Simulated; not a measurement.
# Mn4Tb4, r2SCAN +U: a self-consistent calculation at fixed positions

Program: an electronic-structure code (development build), plane waves with its own PAW datasets. The cell is a known structure type with other elements put in, at an estimated volume. It was generated, and needn't be a real material.

## Input

Lengths are in Å, energies in eV and positions fractional. Keys for the starting density, mixing and convergence are left out.

```yaml
crystal:
  lattice:
    - [5.14192001, 0.0, 0.0]
    - [0.0, 5.14192001, 0.0]
    - [0.0, 0.0, 5.14192001]
  atoms:
    - { symbol: Mn, position: [0.1395, 0.1395, 0.1395] }
    - { symbol: Mn, position: [0.3605, 0.8605, 0.6395] }
    - { symbol: Mn, position: [0.6395, 0.3605, 0.8605] }
    - { symbol: Mn, position: [0.8605, 0.6395, 0.3605] }
    - { symbol: Tb, position: [0.8474, 0.8474, 0.8474] }
    - { symbol: Tb, position: [0.6526, 0.1526, 0.3474] }
    - { symbol: Tb, position: [0.3474, 0.6526, 0.1526] }
    - { symbol: Tb, position: [0.1526, 0.3474, 0.6526] }
kpoints:
  mp_grid: { grid: [4, 4, 4], shift: [0.0, 0.0, 0.0] }
magnetization:
  spin_polarized: true
scf:
  occupations: { method: fermi_dirac }
hamiltonian:
  pseudopotentials: { kind: paw }
  xc: r2scan
  hubbard:
    projectors: all-electron-ortho-atomic
    sites:
      - { species: Mn, l: d, u_eff: 3.13 }
      - { species: Tb, l: f, u_eff: 5.62 }
basis:
  ecutwfc: 500
```

## Result

- Free energy: -55432.0312 eV per cell, -6929.0039 eV per atom (its zero depends on the PAW datasets)
- Energy extrapolated to zero smearing: -55431.9664 eV per cell
- Valence electrons: 136
- k-points at the start of the run: 36 (the crystal's symmetry wasn't imposed)
- Spin: collinear
- Total spin moment of the cell: about 12.5 μB

Electrons near each atom are the smooth valence density's integral over a sphere (radii in Å: Mn 1.40, Tb 1.40). The spheres may overlap, only waves up to 11 Å⁻¹ are summed, and the values aren't ionic charges. The spin moments are the program's own, from other spheres that don't overlap.

| Atom | Electrons | Spin moment, μB |
|---|---|---|
| Mn 1 | 14.54 | -3.87 |
| Mn 2 | 14.54 | -3.87 |
| Mn 3 | 14.54 | -3.87 |
| Mn 4 | 14.54 | -3.87 |
| Tb 5 | 17.30 | 6.39 |
| Tb 6 | 17.30 | 6.39 |
| Tb 7 | 17.30 | 6.39 |
| Tb 8 | 17.30 | 6.39 |

Long-wave Fourier components of the smooth valence density, as its integral over the cell times exp(-iG·r), in electrons:

| h k l | d, Å | Re | Im |
|---|---|---|---|
| 0 1 1 | 3.636 | 0.00 | 2.20 |
| 0 1 -1 | 3.636 | 0.00 | 2.20 |
| 1 0 1 | 3.636 | 0.00 | 2.20 |
| 1 0 -1 | 3.636 | 0.00 | -2.20 |
| 1 1 0 | 3.636 | 0.00 | 2.20 |
| 1 -1 0 | 3.636 | 0.00 | 2.20 |
| 1 1 1 | 2.969 | 19.5 | -6.32 |
| 1 1 -1 | 2.969 | 19.5 | 6.32 |
| 1 -1 1 | 2.969 | 19.5 | 6.31 |
| 1 -1 -1 | 2.969 | 19.5 | -6.31 |
| 0 0 2 | 2.571 | -20.4 | 0.00 |
| 0 2 0 | 2.571 | -20.4 | 0.00 |
| 2 0 0 | 2.571 | -20.4 | 0.00 |
| 0 1 2 | 2.300 | 0.00 | -1.99 |

This state isn't known to be the ground state. An open f shell has many self-consistent states, and a run often ends in a higher one.
